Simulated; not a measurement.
# Na2Os2F6, PBE: a self-consistent calculation at fixed positions

Program: an electronic-structure code (development build), plane waves with its own PAW datasets. The cell is a known structure type with other elements put in, then strained and with its atoms displaced. It was generated, and needn't be a real material.

## Input

Lengths are in Å, energies in eV and positions fractional. Keys for the starting density, mixing and convergence are left out.

```yaml
crystal:
  lattice:
    - [3.238062, -0.002582, -0.00293]
    - [1.623231, -5.257852, -0.002746]
    - [0.006965, -0.001872, -7.696192]
  atoms:
    - { symbol: Na, position: [0.799026, 0.509547, 0.795896] }
    - { symbol: Na, position: [0.318085, 0.473952, 0.24505] }
    - { symbol: Os, position: [0.009439, 0.983885, 0.998258] }
    - { symbol: Os, position: [0.015764, 0.980032, 0.49647] }
    - { symbol: F, position: [0.066068, 0.817263, 0.743573] }
    - { symbol: F, position: [0.963509, 0.196979, 0.242115] }
    - { symbol: F, position: [0.570621, 0.775271, 0.054289] }
    - { symbol: F, position: [0.355028, 0.298199, 0.573812] }
    - { symbol: F, position: [0.371937, 0.233672, 0.957293] }
    - { symbol: F, position: [0.666934, 0.724262, 0.443996] }
kpoints:
  mp_grid: { grid: [6, 4, 3], shift: [0.5, 0.5, 0.5] }
magnetization:
  spin_polarized: false
scf:
  occupations: { method: fermi_dirac }
  lower_state_search: "off"
hamiltonian:
  pseudopotentials: { kind: paw }
  xc: pbe
basis:
  ecutwfc: 420
```

## Result

- Free energy: -30586.9180 eV per cell, -3058.6918 eV per atom (its zero depends on the PAW datasets)
- Energy extrapolated to zero smearing: -30586.8978 eV per cell
- Valence electrons: 92
- k-points at the start of the run: 36
- Spin: not polarised

Electrons near each atom are the smooth valence density's integral over a sphere (radii in Å: Na 1.40, Os 1.40, F 0.96). The spheres may overlap, only waves up to 11 Å⁻¹ are summed, and the values aren't ionic charges.

| Atom | Electrons |
|---|---|
| Na 1 | 8.33 |
| Na 2 | 8.37 |
| Os 3 | 15.03 |
| Os 4 | 14.49 |
| F 5 | 6.73 |
| F 6 | 6.70 |
| F 7 | 6.81 |
| F 8 | 6.63 |
| F 9 | 6.74 |
| F 10 | 6.68 |

Long-wave Fourier components of the smooth valence density, as its integral over the cell times exp(-iG·r), in electrons:

| h k l | d, Å | Re | Im |
|---|---|---|---|
| 0 0 1 | 7.696 | 3.11 | -0.27 |
| 0 1 0 | 5.257 | 13.7 | 1.99 |
| 0 1 1 | 4.342 | -2.79 | -1.38 |
| 0 1 -1 | 4.340 | 6.53 | -1.26 |
| 0 0 2 | 3.848 | 14.8 | 1.51 |
| 0 1 2 | 3.106 | 24.2 | 1.09 |
| 0 1 -2 | 3.104 | 28.2 | 6.04 |
| 1 1 0 | 3.096 | 10.2 | -0.13 |
| 1 0 0 | 3.093 | 13.4 | -3.41 |
| 1 1 1 | 2.874 | -2.07 | -6.52 |
| 1 0 1 | 2.872 | -5.29 | 4.27 |
| 1 1 -1 | 2.870 | 0.45 | -0.47 |
| 1 0 -1 | 2.869 | 1.36 | -4.30 |
| 0 2 0 | 2.628 | 1.50 | 7.34 |

This state isn't known to be the ground state.
